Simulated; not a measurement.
# DyC4H12Cl2, a composed functional: a self-consistent calculation at fixed positions

Program: an electronic-structure code (development build), plane waves with its own PAW datasets. The system is an isolated atom, molecule or cluster in a periodic box.

## Input

Lengths are in Å, energies in eV and positions fractional. Keys for the starting density, mixing and convergence are left out.

```yaml
crystal:
  lattice:
    - [15.094281, 0.0, 0.0]
    - [0.0, 16.698215, 0.0]
    - [0.0, 0.0, 16.744239]
  atoms:
    - { symbol: Dy, position: [0.5011471, 0.506458708, 0.493189107], spin: 5 }
    - { symbol: C, position: [0.406929907, 0.648650195, 0.532338856] }
    - { symbol: H, position: [0.444181484, 0.687581348, 0.562629258] }
    - { symbol: H, position: [0.389572873, 0.67230869, 0.469382248] }
    - { symbol: H, position: [0.345616596, 0.631669145, 0.561713534] }
    - { symbol: C, position: [0.436970108, 0.433168982, 0.635112337] }
    - { symbol: H, position: [0.482678875, 0.448416648, 0.688440074] }
    - { symbol: H, position: [0.37148203, 0.465526511, 0.647858938] }
    - { symbol: H, position: [0.428397413, 0.381293093, 0.627920425] }
    - { symbol: C, position: [0.592463404, 0.368571727, 0.464205415] }
    - { symbol: H, position: [0.654383404, 0.371830681, 0.489246831] }
    - { symbol: H, position: [0.558451291, 0.312418652, 0.494628481] }
    - { symbol: H, position: [0.596847782, 0.364076187, 0.401650974] }
    - { symbol: C, position: [0.565036363, 0.573196991, 0.357738318] }
    - { symbol: H, position: [0.624328182, 0.607428942, 0.366756336] }
    - { symbol: H, position: [0.57366878, 0.52711527, 0.311559926] }
    - { symbol: H, position: [0.512345697, 0.621362777, 0.337490834] }
    - { symbol: Cl, position: [0.637609944, 0.571259543, 0.576005656] }
    - { symbol: Cl, position: [0.362091029, 0.451080172, 0.417147883] }
kpoints:
  mp_grid: { grid: [1, 1, 1], shift: [0.0, 0.0, 0.0] }
magnetization:
  spin_polarized: true
scf:
  occupations: { method: fermi_dirac }
hamiltonian:
  pseudopotentials: { kind: paw }
  xc: { exchange: slater, correlation: pbe }
basis:
  ecutwfc: 420
```

## Result

- Free energy: -13491.9486 eV per cell, -710.1026 eV per atom (its zero depends on the PAW datasets)
- Energy extrapolated to zero smearing: -13491.7927 eV per cell
- Valence electrons: 62
- k-points at the start of the run: 1
- Spin: collinear
- Total spin moment of the cell: about 3.9 μB

Electrons near each atom are the smooth valence density's integral over a sphere (radii in Å: Dy 1.40, C 1.06, H 0.66, Cl 1.28). The spheres may overlap, only waves up to 11 Å⁻¹ are summed, and the values aren't ionic charges. The spin moments are the program's own, from other spheres that don't overlap.

| Atom | Electrons | Spin moment, μB |
|---|---|---|
| Dy 1 | 17.60 | 4.89 |
| C 2 | 4.23 | -0.07 |
| H 3 | 0.97 | 0.00 |
| H 4 | 0.76 | 0.00 |
| H 5 | 0.84 | 0.00 |
| C 6 | 4.30 | -0.05 |
| H 7 | 0.76 | 0.00 |
| H 8 | 0.77 | 0.00 |
| H 9 | 1.16 | 0.00 |
| C 10 | 4.24 | -0.02 |
| H 11 | 0.93 | 0.00 |
| H 12 | 0.73 | 0.00 |
| H 13 | 0.89 | 0.00 |
| C 14 | 4.15 | -0.02 |
| H 15 | 0.86 | 0.00 |
| H 16 | 0.82 | 0.00 |
| H 17 | 0.74 | 0.00 |
| Cl 18 | 6.08 | 0.04 |
| Cl 19 | 6.10 | 0.05 |

Long-wave Fourier components of the smooth valence density, as its integral over the cell times exp(-iG·r), in electrons:

| h k l | d, Å | Re | Im |
|---|---|---|---|
| 0 0 1 | 16.744 | -53.1 | -1.50 |
| 0 1 0 | 16.698 | -52.8 | 2.51 |
| 1 0 0 | 15.094 | -51.6 | 0.12 |
| 0 1 1 | 11.824 | 45.1 | -0.69 |
| 0 1 -1 | 11.824 | 45.1 | -3.62 |
| 1 0 1 | 11.211 | 45.0 | 1.26 |
| 1 0 -1 | 11.211 | 43.6 | -1.42 |
| 1 1 0 | 11.197 | 43.9 | -2.03 |
| 1 -1 0 | 11.197 | 44.4 | 1.86 |
| 1 1 1 | 9.308 | -39.6 | 0.34 |
| 1 1 -1 | 9.308 | -37.8 | 3.20 |
| 1 -1 1 | 9.308 | -36.3 | -2.69 |
| 1 -1 -1 | 9.308 | -37.7 | -0.43 |
| 0 0 2 | 8.372 | 33.2 | 2.04 |

This state isn't known to be the ground state.
